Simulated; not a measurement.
# Ca2O10RbTa3, r2SCAN: a self-consistent calculation at fixed positions

Program: an electronic-structure code (development build), plane waves with its own PAW datasets. The cell matches entry 1522042 of the Crystallography Open Database, at 0.983 times its volume per atom.

## Input

Lengths are in Å, energies in eV and positions fractional. Keys for the starting density, mixing and convergence are left out.

```yaml
crystal:
  lattice:
    - [3.83464, 0.0, 0.0]
    - [0.0, 3.83464, 0.0]
    - [0.0, 0.0, 14.955622]
  atoms:
    - { symbol: Ca, position: [0.5, 0.5, 0.146] }
    - { symbol: Ca, position: [0.5, 0.5, 0.854] }
    - { symbol: O, position: [0.0, 0.0, 0.404] }
    - { symbol: O, position: [0.0, 0.0, 0.596] }
    - { symbol: O, position: [0.0, 0.5, 0.264] }
    - { symbol: O, position: [0.5, 0.0, 0.264] }
    - { symbol: O, position: [0.0, 0.5, 0.736] }
    - { symbol: O, position: [0.5, 0.0, 0.736] }
    - { symbol: O, position: [0.0, 0.5, 0.0] }
    - { symbol: O, position: [0.5, 0.0, 0.0] }
    - { symbol: O, position: [0.0, 0.0, 0.122] }
    - { symbol: O, position: [0.0, 0.0, 0.878] }
    - { symbol: Rb, position: [0.5, 0.5, 0.5] }
    - { symbol: Ta, position: [0.0, 0.0, 0.0] }
    - { symbol: Ta, position: [0.0, 0.0, 0.2835] }
    - { symbol: Ta, position: [0.0, 0.0, 0.7165] }
kpoints:
  mp_grid: { grid: [5, 5, 2], shift: [0.5, 0.5, 0.0] }
magnetization:
  spin_polarized: false
scf:
  occupations: { method: fermi_dirac }
  lower_state_search: "off"
hamiltonian:
  pseudopotentials: { kind: paw }
  xc: r2scan
basis:
  ecutwfc: 500
```

## Result

- Free energy: -42462.9128 eV per cell, -2653.9321 eV per atom (its zero depends on the PAW datasets)
- Energy extrapolated to zero smearing: -42462.9128 eV per cell
- Valence electrons: 128
- k-points at the start of the run: 12
- Spin: not polarised

Electrons near each atom are the smooth valence density's integral over a sphere (radii in Å: Ca 1.40, O 0.95, Rb 1.40, Ta 1.40). The spheres may overlap, only waves up to 11 Å⁻¹ are summed, and the values aren't ionic charges.

| Atom | Electrons |
|---|---|
| Ca 1 | 8.34 |
| Ca 2 | 8.34 |
| O 3 | 5.73 |
| O 4 | 5.73 |
| O 5 | 5.89 |
| O 6 | 5.89 |
| O 7 | 5.89 |
| O 8 | 5.89 |
| O 9 | 5.92 |
| O 10 | 5.92 |
| O 11 | 5.86 |
| O 12 | 5.86 |
| Rb 13 | 7.45 |
| Ta 14 | 12.94 |
| Ta 15 | 12.30 |
| Ta 16 | 12.30 |

Long-wave Fourier components of the smooth valence density, as its integral over the cell times exp(-iG·r), in electrons:

| h k l | d, Å | Re | Im |
|---|---|---|---|
| 0 0 1 | 14.956 | 18.9 | 0.00 |
| 0 0 2 | 7.478 | -12.7 | 0.00 |
| 0 0 3 | 4.985 | 12.3 | 0.00 |
| 0 1 0 | 3.835 | 26.3 | 0.00 |
| 1 0 0 | 3.835 | 26.3 | 0.00 |
| 0 0 4 | 3.739 | 24.0 | 0.00 |
| 0 1 1 | 3.715 | 0.92 | 0.00 |
| 0 1 -1 | 3.715 | 0.92 | 0.00 |
| 1 0 1 | 3.715 | 0.92 | 0.00 |
| 1 0 -1 | 3.715 | 0.92 | 0.00 |
| 0 1 2 | 3.412 | -3.74 | 0.00 |
| 0 1 -2 | 3.412 | -3.74 | 0.00 |
| 1 0 2 | 3.412 | -3.74 | 0.00 |
| 1 0 -2 | 3.412 | -3.74 | 0.00 |

This state isn't known to be the ground state.
